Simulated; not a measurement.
# V2F4, r2SCAN +U: a self-consistent calculation at fixed positions

Program: an electronic-structure code (development build), plane waves with its own PAW datasets. The cell is a known structure type with other elements put in, at an estimated volume. It was generated, and needn't be a real material.

## Input

Lengths are in Å, energies in eV and positions fractional. Keys for the starting density, mixing and convergence are left out.

```yaml
crystal:
  lattice:
    - [4.8905286, 0.0, 0.0]
    - [0.0, 4.8905286, 0.0]
    - [0.0, 0.0, 3.21479717]
  atoms:
    - { symbol: V, position: [0.0, 0.0, 0.0], spin: 3.0 }
    - { symbol: V, position: [0.5, 0.5, 0.5], spin: 3.0 }
    - { symbol: F, position: [0.304, 0.304, 0.0] }
    - { symbol: F, position: [0.696, 0.696, 0.0] }
    - { symbol: F, position: [0.804, 0.196, 0.5] }
    - { symbol: F, position: [0.196, 0.804, 0.5] }
kpoints:
  mp_grid: { grid: [4, 4, 6], shift: [0.0, 0.0, 0.0] }
magnetization:
  spin_polarized: true
scf:
  occupations: { method: fermi_dirac }
hamiltonian:
  pseudopotentials: { kind: paw }
  xc: r2scan
  hubbard:
    projectors: all-electron-ortho-atomic
    sites: [{ species: V, l: d, u_eff: 3.38 }]
basis:
  ecutwfc: 500
```

## Result

- Free energy: -9078.2639 eV per cell, -1513.0440 eV per atom (its zero depends on the PAW datasets)
- Energy extrapolated to zero smearing: -9078.2639 eV per cell
- Valence electrons: 54
- k-points at the start of the run: 24
- Spin: collinear
- Total spin moment of the cell: about 6.0 μB

Electrons near each atom are the smooth valence density's integral over a sphere (radii in Å: V 1.40, F 0.96). The spheres may overlap, only waves up to 11 Å⁻¹ are summed, and the values aren't ionic charges. The spin moments are the program's own, from other spheres that don't overlap.

| Atom | Electrons | Spin moment, μB |
|---|---|---|
| V 1 | 12.11 | 2.32 |
| V 2 | 12.11 | 2.32 |
| F 3 | 6.79 | 0.02 |
| F 4 | 6.79 | 0.02 |
| F 5 | 6.79 | 0.02 |
| F 6 | 6.79 | 0.02 |

Long-wave Fourier components of the smooth valence density, as its integral over the cell times exp(-iG·r), in electrons:

| h k l | d, Å | Re | Im |
|---|---|---|---|
| 1 1 0 | 3.458 | 20.7 | 0.00 |
| 1 -1 0 | 3.458 | 20.7 | 0.00 |
| 0 1 1 | 2.686 | 8.60 | 0.00 |
| 0 1 -1 | 2.686 | 8.60 | 0.00 |
| 1 0 1 | 2.686 | 8.60 | 0.00 |
| 1 0 -1 | 2.686 | 8.60 | 0.00 |
| 0 2 0 | 2.445 | -0.64 | 0.00 |
| 2 0 0 | 2.445 | -0.64 | 0.00 |
| 1 1 1 | 2.354 | -16.7 | 0.00 |
| 1 1 -1 | 2.354 | -16.7 | 0.00 |
| 1 -1 1 | 2.354 | 16.7 | 0.00 |
| 1 -1 -1 | 2.354 | 16.7 | 0.00 |
| 1 2 0 | 2.187 | 10.4 | 0.00 |
| 1 -2 0 | 2.187 | -10.4 | 0.00 |

This state isn't known to be the ground state.
